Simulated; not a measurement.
# W2Nd, r2SCAN: a self-consistent calculation at fixed positions

Program: an electronic-structure code (development build), plane waves with its own PAW datasets. The cell is a known structure type with other elements put in, at an estimated volume. It was generated, and needn't be a real material.

## Input

Lengths are in Å, energies in eV and positions fractional. Keys for the starting density, mixing and convergence are left out.

```yaml
crystal:
  lattice:
    - [4.515242, 0.0, 0.0]
    - [-2.257621, 3.910316, 0.0]
    - [0.0, 0.0, 3.240957]
  atoms:
    - { symbol: W, position: [0.3333, 0.6667, 0.46] }
    - { symbol: W, position: [0.6667, 0.3333, 0.54] }
    - { symbol: Nd, position: [0.0, 0.0, 0.0] }
kpoints:
  mp_grid: { grid: [5, 5, 6], shift: [0.0, 0.0, 0.0] }
magnetization:
  spin_polarized: false
scf:
  occupations: { method: cold, width: 0.0129 }
  lower_state_search: "off"
hamiltonian:
  pseudopotentials: { kind: paw }
  xc: r2scan
basis:
  ecutwfc: 500
```

## Result

- Free energy: -28134.4093 eV per cell, -9378.1364 eV per atom (its zero depends on the PAW datasets)
- Energy extrapolated to zero smearing: -28134.4092 eV per cell
- Valence electrons: 42
- k-points at the start of the run: 48
- Spin: not polarised

Electrons near each atom are the smooth valence density's integral over a sphere (radii in Å: W 1.40, Nd 1.40). The spheres may overlap, only waves up to 11 Å⁻¹ are summed, and the values aren't ionic charges.

| Atom | Electrons |
|---|---|
| W 1 | 12.64 |
| W 2 | 12.64 |
| Nd 3 | 11.87 |

Long-wave Fourier components of the smooth valence density, as its integral over the cell times exp(-iG·r), in electrons:

| h k l | d, Å | Re | Im |
|---|---|---|---|
| 1 0 0 | 3.910 | -0.75 | 0.00 |
| 0 1 0 | 3.910 | -0.75 | 0.00 |
| 1 -1 0 | 3.910 | -0.76 | 0.00 |
| 0 0 1 | 3.241 | -8.44 | 0.00 |
| 1 0 1 | 2.495 | 8.06 | 0.00 |
| 1 0 -1 | 2.495 | 13.0 | 0.00 |
| 0 1 1 | 2.495 | 13.0 | 0.00 |
| 0 1 -1 | 2.495 | 8.06 | 0.00 |
| 1 -1 1 | 2.495 | 13.0 | 0.00 |
| 1 -1 -1 | 2.495 | 8.07 | 0.00 |
| 1 1 0 | 2.258 | 13.7 | 0.00 |
| 2 -1 0 | 2.258 | 13.7 | 0.00 |
| 1 -2 0 | 2.258 | 13.7 | 0.00 |
| 2 0 0 | 1.955 | -0.58 | 0.00 |

This state isn't known to be the ground state.
